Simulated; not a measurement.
# BaDy2CoO5, PBE: a self-consistent calculation at fixed positions

Program: an electronic-structure code (development build), plane waves with its own PAW datasets. The cell matches entry 2002135 of the Crystallography Open Database, at 1.008 times its volume per atom.

## Input

Lengths are in Å, energies in eV and positions fractional. Keys for the starting density, mixing and convergence are left out.

```yaml
crystal:
  lattice:
    - [-1.88222438, 2.9062948, 5.77148643]
    - [1.88222438, -2.9062948, 5.77148643]
    - [1.88222438, 2.9062948, -5.77148643]
  atoms:
    - { symbol: Ba, position: [0.0, 0.0, 0.0] }
    - { symbol: Dy, position: [0.7036, 0.2036, 0.5], spin: 5.0 }
    - { symbol: Dy, position: [0.2964, 0.7964, 0.5], spin: 5.0 }
    - { symbol: Co, position: [0.5, 0.5, 0.0], spin: 3.0 }
    - { symbol: O, position: [0.5, 0.0, 0.5] }
    - { symbol: O, position: [0.109, 0.351, 0.758] }
    - { symbol: O, position: [0.593, 0.351, 0.242] }
    - { symbol: O, position: [0.891, 0.649, 0.242] }
    - { symbol: O, position: [0.407, 0.649, 0.758] }
kpoints:
  mp_grid: { grid: [4, 5, 6], shift: [0.5, 0.5, 0.5] }
magnetization:
  spin_polarized: true
scf:
  occupations: { method: gaussian, width: 0.0213 }
hamiltonian:
  pseudopotentials: { kind: paw }
  xc: pbe
basis:
  ecutwfc: 420
```

## Result

- Free energy: -35134.6090 eV per cell, -3903.8454 eV per atom (its zero depends on the PAW datasets)
- Energy extrapolated to zero smearing: -35134.6083 eV per cell
- Valence electrons: 97
- k-points at the start of the run: 60
- Spin: collinear
- Total spin moment of the cell: about 12.3 μB

Electrons near each atom are the smooth valence density's integral over a sphere (radii in Å: Ba 1.40, Dy 1.40, Co 1.39, O 0.95). The spheres may overlap, only waves up to 11 Å⁻¹ are summed, and the values aren't ionic charges. The spin moments are the program's own, from other spheres that don't overlap.

| Atom | Electrons | Spin moment, μB |
|---|---|---|
| Ba 1 | 7.36 | -0.01 |
| Dy 2 | 17.90 | 4.80 |
| Dy 3 | 17.90 | 4.80 |
| Co 4 | 16.98 | 1.97 |
| O 5 | 5.76 | 0.14 |
| O 6 | 5.65 | 0.07 |
| O 7 | 5.65 | 0.08 |
| O 8 | 5.65 | 0.07 |
| O 9 | 5.65 | 0.08 |

Long-wave Fourier components of the smooth valence density, as the integral over the cell of the density times exp(-iG·r), in electrons:

| h k l | d, Å | Re | Im |
|---|---|---|---|
| 1 1 -1 | 5.771 | -7.09 | 0.00 |
| 0 1 -1 | 5.191 | -24.1 | 0.00 |
| 1 0 0 | 5.191 | -24.2 | 0.00 |
| 0 1 0 | 3.579 | -7.82 | 0.00 |
| 1 0 -1 | 3.579 | -7.82 | 0.00 |
| 1 2 -2 | 3.208 | 7.41 | 0.00 |
| 2 1 -1 | 3.208 | 7.41 | 0.00 |
| 0 0 1 | 3.160 | -13.3 | 0.00 |
| 1 -1 0 | 3.160 | -13.3 | 0.00 |
| 1 -1 1 | 2.906 | 26.7 | 0.00 |
| 2 2 -2 | 2.886 | 14.9 | 0.00 |
| 0 2 -1 | 2.772 | 30.3 | 0.00 |
| 1 1 0 | 2.772 | 30.2 | 0.00 |
| 1 1 -2 | 2.772 | 30.2 | 0.00 |

This state isn't known to be the ground state. An open f shell has many self-consistent states, and a run often ends in a higher one.
